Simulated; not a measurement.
# B2Re3Lu, r2SCAN: a self-consistent calculation at fixed positions

Program: an electronic-structure code (development build), plane waves with its own PAW datasets. The cell is a known structure type with other elements put in, then strained and with its atoms displaced. It was generated, and needn't be a real material.

## Input

Lengths are in Å, energies in eV and positions fractional. Keys for the starting density, mixing and convergence are left out.

```yaml
crystal:
  lattice:
    - [2.548058, 4.903616, 0.058356]
    - [-2.801454, 5.049914, 0.152373]
    - [-0.050422, 0.065249, 2.955305]
  atoms:
    - { symbol: B, position: [0.324687, 0.329983, 0.025838] }
    - { symbol: B, position: [0.631743, 0.673935, 0.988811] }
    - { symbol: Re, position: [0.459684, 0.528667, 0.420759] }
    - { symbol: Re, position: [0.48727, 0.023798, 0.461721] }
    - { symbol: Re, position: [0.015297, 0.514672, 0.474183] }
    - { symbol: Lu, position: [0.973589, 0.04101, 0.028709] }
kpoints:
  mp_grid: { grid: [4, 4, 6], shift: [0.0, 0.0, 0.0] }
magnetization:
  spin_polarized: false
scf:
  occupations: { method: tetrahedron }
  lower_state_search: "off"
hamiltonian:
  pseudopotentials: { kind: paw }
  xc: r2scan
basis:
  ecutwfc: 500
```

## Result

- Free energy: -47698.6777 eV per cell, -7949.7796 eV per atom (its zero depends on the PAW datasets)
- Valence electrons: 76
- k-points at the start of the run: 52
- Spin: not polarised

Electrons near each atom are the smooth valence density's integral over a sphere (radii in Å: B 1.15, Re 1.40, Lu 1.40). The spheres may overlap, only waves up to 11 Å⁻¹ are summed, and the values aren't ionic charges.

| Atom | Electrons |
|---|---|
| B 1 | 3.97 |
| B 2 | 3.34 |
| Re 3 | 14.23 |
| Re 4 | 14.23 |
| Re 5 | 14.25 |
| Lu 6 | 23.07 |

Long-wave Fourier components of the smooth valence density, as its integral over the cell times exp(-iG·r), in electrons:

| h k l | d, Å | Re | Im |
|---|---|---|---|
| 1 1 0 | 4.968 | 7.53 | 1.74 |
| 0 1 0 | 4.810 | 6.75 | -3.97 |
| 1 0 0 | 4.607 | 6.96 | -1.83 |
| 0 0 1 | 2.952 | -3.48 | -10.4 |
| 1 2 0 | 2.882 | 10.4 | -5.01 |
| 2 1 0 | 2.752 | 11.8 | 1.69 |
| 1 -1 0 | 2.671 | 9.10 | 8.35 |
| 1 1 1 | 2.586 | 22.2 | -7.00 |
| 0 1 1 | 2.574 | 19.3 | -4.51 |
| 1 0 -1 | 2.496 | 19.9 | 4.00 |
| 1 1 -1 | 2.492 | 20.3 | -0.42 |
| 2 2 0 | 2.484 | 32.7 | -5.47 |
| 1 0 1 | 2.475 | 18.1 | 5.77 |
| 0 1 -1 | 2.462 | 19.6 | -4.47 |

This state isn't known to be the ground state.
